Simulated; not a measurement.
# Mg2Dy4Si4, a composed functional: a self-consistent calculation at fixed positions

Program: an electronic-structure code (development build), plane waves with its own PAW datasets. The cell is strained, with displaced atoms. It was generated, and needn't be a real material.

## Input

Lengths are in Å, energies in eV and positions fractional. Keys for the starting density, mixing and convergence are left out.

```yaml
crystal:
  lattice:
    - [7.221025, 0.12429, -0.007973]
    - [0.12429, 7.051817, 0.043857]
    - [-0.004681, 0.025746, 4.176927]
  atoms:
    - { symbol: Mg, position: [0.999237, 0.006064, 0.015159] }
    - { symbol: Mg, position: [0.496938, 0.498902, 0.981413] }
    - { symbol: Dy, position: [0.185109, 0.680909, 0.505998] }
    - { symbol: Dy, position: [0.323358, 0.179433, 0.504114] }
    - { symbol: Dy, position: [0.827914, 0.303172, 0.504835] }
    - { symbol: Dy, position: [0.688625, 0.815398, 0.51916] }
    - { symbol: Si, position: [0.389409, 0.879572, 0.993435] }
    - { symbol: Si, position: [0.115874, 0.382206, 0.015352] }
    - { symbol: Si, position: [0.610016, 0.122456, 0.982183] }
    - { symbol: Si, position: [0.887468, 0.636826, 0.994192] }
kpoints:
  mp_grid: { grid: [3, 3, 4], shift: [0.0, 0.0, 0.0] }
magnetization:
  spin_polarized: false
scf:
  occupations: { method: fermi_dirac, width: 0.015 }
  lower_state_search: "off"
hamiltonian:
  pseudopotentials: { kind: paw }
  xc:
    exchange: { pbe: { weight: 1.0, kappa: 0.489, mu: 0.1201 } }
    correlation: lda
basis:
  ecutwfc: 420
```

## Result

- Free energy: -48562.2680 eV per cell, -4856.2268 eV per atom (its zero depends on the PAW datasets)
- Energy extrapolated to zero smearing: -48562.2091 eV per cell
- Valence electrons: 116
- k-points at the start of the run: 19
- Spin: not polarised

Electrons near each atom are the smooth valence density's integral over a sphere (radii in Å: Mg 1.40, Dy 1.40, Si 1.40). The spheres may overlap, only waves up to 11 Å⁻¹ are summed, and the values aren't ionic charges.

| Atom | Electrons |
|---|---|
| Mg 1 | 9.02 |
| Mg 2 | 9.00 |
| Dy 3 | 17.98 |
| Dy 4 | 18.00 |
| Dy 5 | 17.98 |
| Dy 6 | 18.01 |
| Si 7 | 3.45 |
| Si 8 | 3.46 |
| Si 9 | 3.48 |
| Si 10 | 3.46 |

Long-wave Fourier components of the smooth valence density, as its integral over the cell times exp(-iG·r), in electrons:

| h k l | d, Å | Re | Im |
|---|---|---|---|
| 1 0 0 | 7.218 | 0.73 | -0.28 |
| 0 1 0 | 7.048 | 1.63 | -0.60 |
| 1 1 0 | 5.133 | 0.32 | 1.26 |
| 1 -1 0 | 4.957 | 0.55 | 2.23 |
| 0 0 1 | 4.177 | -36.7 | 3.73 |
| 1 0 -1 | 3.619 | 0.67 | 2.35 |
| 0 1 1 | 3.613 | -2.44 | -0.64 |
| 1 0 1 | 3.611 | -2.11 | -2.31 |
| 2 0 0 | 3.609 | -20.1 | 3.25 |
| 0 1 -1 | 3.574 | 0.42 | 1.11 |
| 0 2 0 | 3.524 | -23.4 | -3.09 |
| 2 1 0 | 3.259 | 32.7 | -1.82 |
| 1 1 1 | 3.251 | 19.9 | -1.71 |
| 1 1 -1 | 3.228 | 20.5 | 0.52 |

This state isn't known to be the ground state.
